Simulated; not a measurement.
# Ta2Mn4, a composed functional: a self-consistent calculation at fixed positions

Program: an electronic-structure code (development build), plane waves with its own PAW datasets. The cell is a known structure type with other elements put in, at an estimated volume. It was generated, and needn't be a real material.

## Input

Lengths are in Å, energies in eV and positions fractional. Keys for the starting density, mixing and convergence are left out.

```yaml
crystal:
  lattice:
    - [0.0, 3.584508, 3.584508]
    - [3.584508, 0.0, 3.584508]
    - [3.584508, 3.584508, 0.0]
  atoms:
    - { symbol: Ta, position: [0.0, 0.0, 0.0] }
    - { symbol: Ta, position: [0.25, 0.25, 0.25] }
    - { symbol: Mn, position: [0.625, 0.625, 0.625], spin: 4.5 }
    - { symbol: Mn, position: [0.125, 0.625, 0.625], spin: 4.5 }
    - { symbol: Mn, position: [0.625, 0.625, 0.125], spin: 4.5 }
    - { symbol: Mn, position: [0.625, 0.125, 0.625], spin: 4.5 }
kpoints:
  mp_grid: { grid: [4, 4, 4], shift: [0, 0, 0] }
magnetization:
  spin_polarized: true
scf:
  occupations: { method: fermi_dirac }
hamiltonian:
  pseudopotentials: { kind: paw }
  xc:
    exchange: pbe
    correlation: pbe
    exx: [{ coeff: 0.382, omega: 1.083 }, { coeff: 0.075 }]
basis:
  ecutwfc: 420
```

## Result

- Free energy: -35455.1735 eV per cell, -5909.1956 eV per atom (its zero depends on the PAW datasets)
- Energy extrapolated to zero smearing: -35455.1166 eV per cell
- Valence electrons: 86
- k-points at the start of the run: 8
- Spin: collinear
- Total spin moment of the cell: about 0.0 μB

Electrons near each atom are the smooth valence density's integral over a sphere (radii in Å: Ta 1.40, Mn 1.40). The spheres may overlap, only waves up to 11 Å⁻¹ are summed, and the values aren't ionic charges. The spin moments are the program's own, from other spheres that don't overlap.

| Atom | Electrons | Spin moment, μB |
|---|---|---|
| Ta 1 | 11.05 | 0.00 |
| Ta 2 | 11.05 | 0.00 |
| Mn 3 | 14.64 | -3.72 |
| Mn 4 | 14.64 | -3.72 |
| Mn 5 | 14.64 | 3.72 |
| Mn 6 | 14.64 | 3.72 |

Long-wave Fourier components of the smooth valence density, as the integral over the cell of the density times exp(-iG·r), in electrons:

| h k l | d, Å | Re | Im |
|---|---|---|---|
| 0 0 1 | 4.139 | -8.29 | 8.29 |
| 0 1 0 | 4.139 | -8.29 | 8.29 |
| 1 0 0 | 4.139 | -8.29 | 8.29 |
| 1 1 1 | 4.139 | -8.29 | -8.29 |
| 0 1 -1 | 2.535 | 10.3 | 0.00 |
| 1 0 -1 | 2.535 | 10.2 | 0.00 |
| 1 1 2 | 2.535 | 10.2 | 0.00 |
| 1 2 1 | 2.535 | 10.2 | 0.00 |
| 1 -1 0 | 2.535 | 10.2 | 0.00 |
| 2 1 1 | 2.535 | 10.3 | 0.00 |
| 0 1 2 | 2.162 | 15.3 | 15.3 |
| 0 2 1 | 2.162 | 15.3 | 15.3 |
| 1 0 2 | 2.162 | 15.3 | 15.3 |
| 1 1 -1 | 2.162 | 15.3 | -15.3 |

This state isn't known to be the ground state.
